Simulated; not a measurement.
# VCl3, PBE: a self-consistent calculation at fixed positions

Program: an electronic-structure code (development build), plane waves with its own PAW datasets. The system is an isolated atom, molecule or cluster in a periodic box.

## Input

Lengths are in Å, energies in eV and positions fractional. Keys for the starting density, mixing and convergence are left out.

```yaml
crystal:
  lattice:
    - [14.565493, 0.0, 0.0]
    - [0.0, 13.725644, 0.0]
    - [0.0, 0.0, 13.376642]
  atoms:
    - { symbol: V, position: [0.522552107, 0.500599997, 0.530571477], spin: -1.83 }
    - { symbol: Cl, position: [0.556857482, 0.386781468, 0.396872744], spin: 0.6 }
    - { symbol: Cl, position: [0.364479589, 0.492356534, 0.603127256], spin: 0.6 }
    - { symbol: Cl, position: [0.635520411, 0.613218532, 0.584945947], spin: 0.6 }
kpoints:
  mp_grid: { grid: [1, 1, 1], shift: [0.0, 0.0, 0.0] }
magnetization:
  spin_polarized: true
scf:
  occupations: { method: fermi_dirac }
  lower_state_search: "off"
hamiltonian:
  pseudopotentials: { kind: paw }
  xc: pbe
basis:
  ecutwfc: 420
```

## Result

- Free energy: -6153.2025 eV per cell, -1538.3006 eV per atom (its zero depends on the PAW datasets)
- Valence electrons: 34
- Spin: collinear
- Total spin moment of the cell: about -2.0 μB

Electrons near each atom are the smooth valence density's integral over a sphere (radii in Å: V 1.40, Cl 1.28). The spheres may overlap, only waves up to 11 Å⁻¹ are summed, and the values aren't ionic charges. The spin moments are the program's own, from other spheres that don't overlap.

| Atom | Electrons | Spin moment, μB |
|---|---|---|
| V 1 | 11.58 | -1.88 |
| Cl 2 | 6.09 | 0.09 |
| Cl 3 | 6.08 | 0.09 |
| Cl 4 | 6.10 | 0.09 |

Long-wave Fourier components of the smooth valence density, as its integral over the cell times exp(-iG·r), in electrons:

| h k l | d, Å | Re | Im |
|---|---|---|---|
| 1 0 0 | 14.566 | -27.8 | 4.11 |
| 0 1 0 | 13.726 | -29.6 | -0.31 |
| 0 0 1 | 13.377 | -28.9 | 5.83 |
| 1 1 0 | 9.989 | 22.3 | -0.83 |
| 1 -1 0 | 9.989 | 26.3 | -3.61 |
| 1 0 1 | 9.852 | 25.5 | -7.19 |
| 1 0 -1 | 9.852 | 22.3 | -0.42 |
| 0 1 1 | 9.580 | 20.7 | -5.82 |
| 0 1 -1 | 9.580 | 30.0 | 5.76 |
| 1 1 1 | 8.004 | -17.5 | 2.39 |
| 1 1 -1 | 8.004 | -21.3 | 0.35 |
| 1 -1 1 | 8.004 | -28.3 | 9.41 |
| 1 -1 -1 | 8.004 | -17.4 | -3.10 |
| 2 0 0 | 7.283 | 14.1 | -7.27 |

This state isn't known to be the ground state.
